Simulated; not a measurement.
# N2H12B2, LDA: a self-consistent calculation at fixed positions

Program: an electronic-structure code (development build), plane waves with its own PAW datasets. The cell matches entry 4116439 of the Crystallography Open Database, at 1.023 times its volume per atom.

## Input

Lengths are in Å, energies in eV and positions fractional. Keys for the starting density, mixing and convergence are left out.

```yaml
crystal:
  lattice:
    - [5.43535272, 0.0, 0.0]
    - [0.0, 4.92355306, 0.0]
    - [0.0, 0.0, 5.02329355]
  atoms:
    - { symbol: "N", position: [0.0, 0.235, 0.314] }
    - { symbol: "N", position: [0.5, 0.765, 0.814] }
    - { symbol: H, position: [0.0, 0.453, 0.341] }
    - { symbol: H, position: [0.5, 0.547, 0.841] }
    - { symbol: H, position: [0.14, 0.148, 0.397] }
    - { symbol: H, position: [0.36, 0.852, 0.897] }
    - { symbol: H, position: [0.86, 0.148, 0.397] }
    - { symbol: H, position: [0.64, 0.852, 0.897] }
    - { symbol: B, position: [0.0, 0.185, 0.0] }
    - { symbol: B, position: [0.5, 0.815, 0.5] }
    - { symbol: H, position: [0.0, 0.957, 0.94] }
    - { symbol: H, position: [0.5, 0.043, 0.44] }
    - { symbol: H, position: [0.185, 0.264, 0.9] }
    - { symbol: H, position: [0.315, 0.736, 0.4] }
    - { symbol: H, position: [0.815, 0.264, 0.9] }
    - { symbol: H, position: [0.685, 0.736, 0.4] }
kpoints:
  mp_grid: { grid: [4, 4, 4], shift: [0.5, 0.0, 0.5] }
magnetization:
  spin_polarized: false
scf:
  occupations: { method: fermi_dirac, width: 0.1131 }
  lower_state_search: "off"
hamiltonian:
  pseudopotentials: { kind: paw }
  xc: lda
basis:
  ecutwfc: 420
```

## Result

- Free energy: -1237.9940 eV per cell, -77.3746 eV per atom (its zero depends on the PAW datasets)
- Energy extrapolated to zero smearing: -1237.9940 eV per cell
- Valence electrons: 28
- k-points at the start of the run: 12
- Spin: not polarised

Electrons near each atom are the smooth valence density's integral over a sphere (radii in Å: N 1.02, H 0.66, B 1.15). The spheres may overlap, only waves up to 11 Å⁻¹ are summed, and the values aren't ionic charges.

| Atom | Electrons |
|---|---|
| N 1 | 5.61 |
| N 2 | 5.61 |
| H 3 | 0.82 |
| H 4 | 0.82 |
| H 5 | 1.04 |
| H 6 | 1.04 |
| H 7 | 1.04 |
| H 8 | 1.04 |
| B 9 | 3.79 |
| B 10 | 3.79 |
| H 11 | 0.81 |
| H 12 | 0.81 |
| H 13 | 0.78 |
| H 14 | 0.78 |
| H 15 | 0.78 |
| H 16 | 0.78 |

Long-wave Fourier components of the smooth valence density, as its integral over the cell times exp(-iG·r), in electrons:

| h k l | d, Å | Re | Im |
|---|---|---|---|
| 0 1 0 | 4.924 | 4.39 | 0.00 |
| 1 0 1 | 3.689 | 1.23 | -7.69 |
| 1 0 -1 | 3.689 | 1.23 | 7.69 |
| 1 1 0 | 3.649 | 0.00 | -13.6 |
| 1 -1 0 | 3.649 | 0.00 | 13.6 |
| 0 1 1 | 3.516 | -6.71 | -0.57 |
| 0 1 -1 | 3.516 | 6.71 | -0.57 |
| 1 1 1 | 2.952 | 1.95 | 0.12 |
| 1 1 -1 | 2.952 | 1.95 | -0.12 |
| 1 -1 1 | 2.952 | 1.95 | 0.12 |
| 1 -1 -1 | 2.952 | 1.95 | -0.12 |
| 2 0 0 | 2.718 | 8.86 | 0.00 |
| 0 0 2 | 2.512 | 0.02 | 10.2 |
| 0 2 0 | 2.462 | -8.05 | 0.00 |

This state isn't known to be the ground state.
